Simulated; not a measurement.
# Cs2Cu4Br6, r2SCAN: a self-consistent calculation at fixed positions

Program: an electronic-structure code (development build), plane waves with its own PAW datasets. The cell matches entry 7246303 of the Crystallography Open Database, at 1.004 times its volume per atom.

## Input

Lengths are in Å, energies in eV and positions fractional. Keys for the starting density, mixing and convergence are left out.

```yaml
crystal:
  lattice:
    - [4.94251, 6.182519, 0.0]
    - [4.94251, -6.182519, 0.0]
    - [0.0, 0.0, -5.821325]
  atoms:
    - { symbol: Cs, position: [0.678, 0.322, 0.75] }
    - { symbol: Cs, position: [0.322, 0.678, 0.25] }
    - { symbol: Cu, position: [0.844, 0.844, 0.0] }
    - { symbol: Cu, position: [0.156, 0.156, 0.5] }
    - { symbol: Cu, position: [0.156, 0.156, 0.0] }
    - { symbol: Cu, position: [0.844, 0.844, 0.5] }
    - { symbol: Br, position: [0.1181, 0.8819, 0.75] }
    - { symbol: Br, position: [0.8819, 0.1181, 0.25] }
    - { symbol: Br, position: [0.596, 0.8332, 0.75] }
    - { symbol: Br, position: [0.404, 0.1668, 0.25] }
    - { symbol: Br, position: [0.8332, 0.596, 0.25] }
    - { symbol: Br, position: [0.1668, 0.404, 0.75] }
kpoints:
  mp_grid: { grid: [3, 3, 3], shift: [0.5, 0.5, 0.5] }
magnetization:
  spin_polarized: false
scf:
  occupations: { method: gaussian, width: 0.0289 }
  lower_state_search: "off"
hamiltonian:
  pseudopotentials: { kind: paw }
  xc: r2scan
basis:
  ecutwfc: 500
```

## Result

- Free energy: -54665.1891 eV per cell, -4555.4324 eV per atom (its zero depends on the PAW datasets)
- Energy extrapolated to zero smearing: -54665.1891 eV per cell
- Valence electrons: 136
- k-points at the start of the run: 8
- Spin: not polarised

Electrons near each atom are the smooth valence density's integral over a sphere (radii in Å: Cs 1.40, Cu 1.40, Br 1.40). The spheres may overlap, only waves up to 11 Å⁻¹ are summed, and the values aren't ionic charges.

| Atom | Electrons |
|---|---|
| Cs 1 | 6.68 |
| Cs 2 | 6.68 |
| Cu 3 | 18.44 |
| Cu 4 | 18.44 |
| Cu 5 | 18.44 |
| Cu 6 | 18.44 |
| Br 7 | 6.21 |
| Br 8 | 6.21 |
| Br 9 | 6.18 |
| Br 10 | 6.18 |
| Br 11 | 6.18 |
| Br 12 | 6.18 |

Long-wave Fourier components of the smooth valence density, as its integral over the cell times exp(-iG·r), in electrons:

| h k l | d, Å | Re | Im |
|---|---|---|---|
| 0 1 0 | 7.721 | 39.0 | 0.00 |
| 1 0 0 | 7.721 | 39.0 | 0.00 |
| 1 -1 0 | 6.183 | 65.3 | 0.00 |
| 1 1 0 | 4.942 | -22.9 | 0.00 |
| 0 1 1 | 4.648 | 0.21 | 0.00 |
| 0 1 -1 | 4.648 | -0.21 | 0.00 |
| 1 0 1 | 4.648 | -0.21 | 0.00 |
| 1 0 -1 | 4.648 | 0.21 | 0.00 |
| 1 -1 1 | 4.238 | -1.41 | 0.00 |
| 1 -1 -1 | 4.238 | 1.41 | 0.00 |
| 0 2 0 | 3.861 | -30.3 | 0.00 |
| 2 0 0 | 3.861 | -30.3 | 0.00 |
| 1 -2 0 | 3.804 | 41.3 | 0.00 |
| 2 -1 0 | 3.804 | 41.3 | 0.00 |

This state isn't known to be the ground state.
